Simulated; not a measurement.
# Ca2Cl4F8, a composed functional: a self-consistent calculation at fixed positions

Program: an electronic-structure code (development build), plane waves with its own PAW datasets. The cell is a slab in vacuum. It was generated, and needn't be a real material.

## Input

Lengths are in Å, energies in eV and positions fractional. Keys for the starting density, mixing and convergence are left out.

```yaml
crystal:
  lattice:
    - [10.743406, 0.0, 0.0]
    - [1.8444, 6.372456, 0.0]
    - [0.0, 0.0, 20.92129084]
  atoms:
    - { symbol: Ca, position: [0.07971, 0.577811, 0.53422835] }
    - { symbol: Ca, position: [0.636734, 0.933244, 0.46323972] }
    - { symbol: Cl, position: [0.959788, 0.324579, 0.44638574] }
    - { symbol: Cl, position: [0.6823, 0.283399, 0.58121927] }
    - { symbol: Cl, position: [0.388688, 0.935319, 0.40628468] }
    - { symbol: Cl, position: [0.331263, 0.545517, 0.59371532] }
    - { symbol: F, position: [0.786636, 0.697632, 0.56029749] }
    - { symbol: F, position: [0.852505, 0.9043, 0.44300617] }
    - { symbol: F, position: [0.005689, 0.951186, 0.56377658] }
    - { symbol: F, position: [0.680221, 0.58923, 0.43459647] }
    - { symbol: F, position: [0.169088, 0.60157, 0.44160104] }
    - { symbol: F, position: [0.504768, 0.888075, 0.56179877] }
    - { symbol: F, position: [0.192838, 0.199074, 0.52565756] }
    - { symbol: F, position: [0.510292, 0.303577, 0.44443745] }
kpoints:
  mp_grid: { grid: [2, 3, 1], shift: [0.5, 0.0, 0.0] }
magnetization:
  spin_polarized: false
scf:
  occupations: { method: gaussian, width: 0.1073 }
  lower_state_search: "off"
hamiltonian:
  pseudopotentials: { kind: paw }
  xc: { exchange: r2scan, correlation: pbe }
efield:
  axis: 3
  dipole_correction: true
  amplitude: 0.223
basis:
  ecutwfc: 500
```

## Result

- Free energy: -14440.9311 eV per cell, -1031.4951 eV per atom (its zero depends on the PAW datasets)
- Energy extrapolated to zero smearing: -14440.7225 eV per cell
- Valence electrons: 104
- k-points at the start of the run: 3
- Spin: not polarised

Electrons near each atom are the smooth valence density's integral over a sphere (radii in Å: Ca 1.40, Cl 1.28, F 0.96). The spheres may overlap, only waves up to 11 Å⁻¹ are summed, and the values aren't ionic charges.

| Atom | Electrons |
|---|---|
| Ca 1 | 8.28 |
| Ca 2 | 8.28 |
| Cl 3 | 5.79 |
| Cl 4 | 5.77 |
| Cl 5 | 5.86 |
| Cl 6 | 5.87 |
| F 7 | 6.47 |
| F 8 | 6.55 |
| F 9 | 6.50 |
| F 10 | 6.53 |
| F 11 | 6.55 |
| F 12 | 6.46 |
| F 13 | 6.48 |
| F 14 | 6.48 |

Long-wave Fourier components of the smooth valence density, as its integral over the cell times exp(-iG·r), in electrons:

| h k l | d, Å | Re | Im |
|---|---|---|---|
| 0 0 1 | 20.921 | -95.3 | -0.25 |
| 0 0 2 | 10.461 | 71.8 | 0.88 |
| 1 0 0 | 10.320 | -0.91 | 6.56 |
| 1 0 1 | 9.255 | 1.41 | -3.92 |
| 1 0 -1 | 9.255 | -2.31 | -8.81 |
| 1 0 2 | 7.346 | -0.06 | 0.85 |
| 1 0 -2 | 7.346 | 7.67 | 10.2 |
| 0 0 3 | 6.974 | -40.2 | -1.99 |
| 0 1 0 | 6.372 | -0.13 | 11.6 |
| 1 1 0 | 6.255 | -13.3 | 10.2 |
| 0 1 1 | 6.096 | -0.41 | -12.3 |
| 0 1 -1 | 6.096 | 0.30 | -8.61 |
| 1 1 1 | 5.993 | 11.4 | -5.96 |
| 1 1 -1 | 5.993 | 15.8 | -13.7 |

This state isn't known to be the ground state.
